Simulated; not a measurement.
# BAs, r2SCAN: a self-consistent calculation at fixed positions

Program: an electronic-structure code (development build), plane waves with its own PAW datasets. The cell is a known structure type with other elements put in, at an estimated volume. It was generated, and needn't be a real material.

## Input

Lengths are in Å, energies in eV and positions fractional. Keys for the starting density, mixing and convergence are left out.

```yaml
crystal:
  lattice:
    - [0.0, 2.406448, 2.406448]
    - [2.406448, 0.0, 2.406448]
    - [2.406448, 2.406448, 0.0]
  atoms:
    - { symbol: B, position: [0.0, 0.0, 0.0] }
    - { symbol: As, position: [0.25, 0.25, 0.25] }
kpoints:
  mp_grid: { grid: [6, 6, 6], shift: [0.0, 0.0, 0.0] }
magnetization:
  spin_polarized: false
scf:
  occupations: { method: fermi_dirac }
  lower_state_search: "off"
hamiltonian:
  pseudopotentials: { kind: paw }
  xc: r2scan
basis:
  ecutwfc: 500
```

## Result

- Free energy: -5021.3194 eV per cell, -2510.6597 eV per atom (its zero depends on the PAW datasets)
- Energy extrapolated to zero smearing: -5021.3194 eV per cell
- Valence electrons: 18
- k-points at the start of the run: 16
- Spin: not polarised

Electrons near each atom are the smooth valence density's integral over a sphere (radii in Å: B 1.15, As 1.40). The spheres may overlap, only waves up to 11 Å⁻¹ are summed, and the values aren't ionic charges.

| Atom | Electrons |
|---|---|
| B 1 | 3.02 |
| As 2 | 14.55 |

Long-wave Fourier components of the smooth valence density, as its integral over the cell times exp(-iG·r), in electrons:

| h k l | d, Å | Re | Im |
|---|---|---|---|
| 0 0 1 | 2.779 | 1.27 | -9.55 |
| 0 1 0 | 2.779 | 1.27 | -9.55 |
| 1 0 0 | 2.779 | 1.27 | -9.55 |
| 1 1 1 | 2.779 | 1.27 | 9.55 |
| 0 1 1 | 2.406 | -7.66 | 0.00 |
| 1 0 1 | 2.406 | -7.66 | 0.00 |
| 1 1 0 | 2.406 | -7.66 | 0.00 |
| 0 1 -1 | 1.702 | 6.14 | 0.00 |
| 1 0 -1 | 1.702 | 6.14 | 0.00 |
| 1 1 2 | 1.702 | 6.14 | 0.00 |
| 1 2 1 | 1.702 | 6.14 | 0.00 |
| 1 -1 0 | 1.702 | 6.14 | 0.00 |
| 2 1 1 | 1.702 | 6.14 | 0.00 |
| 0 1 2 | 1.451 | -0.06 | 4.80 |

This state isn't known to be the ground state.
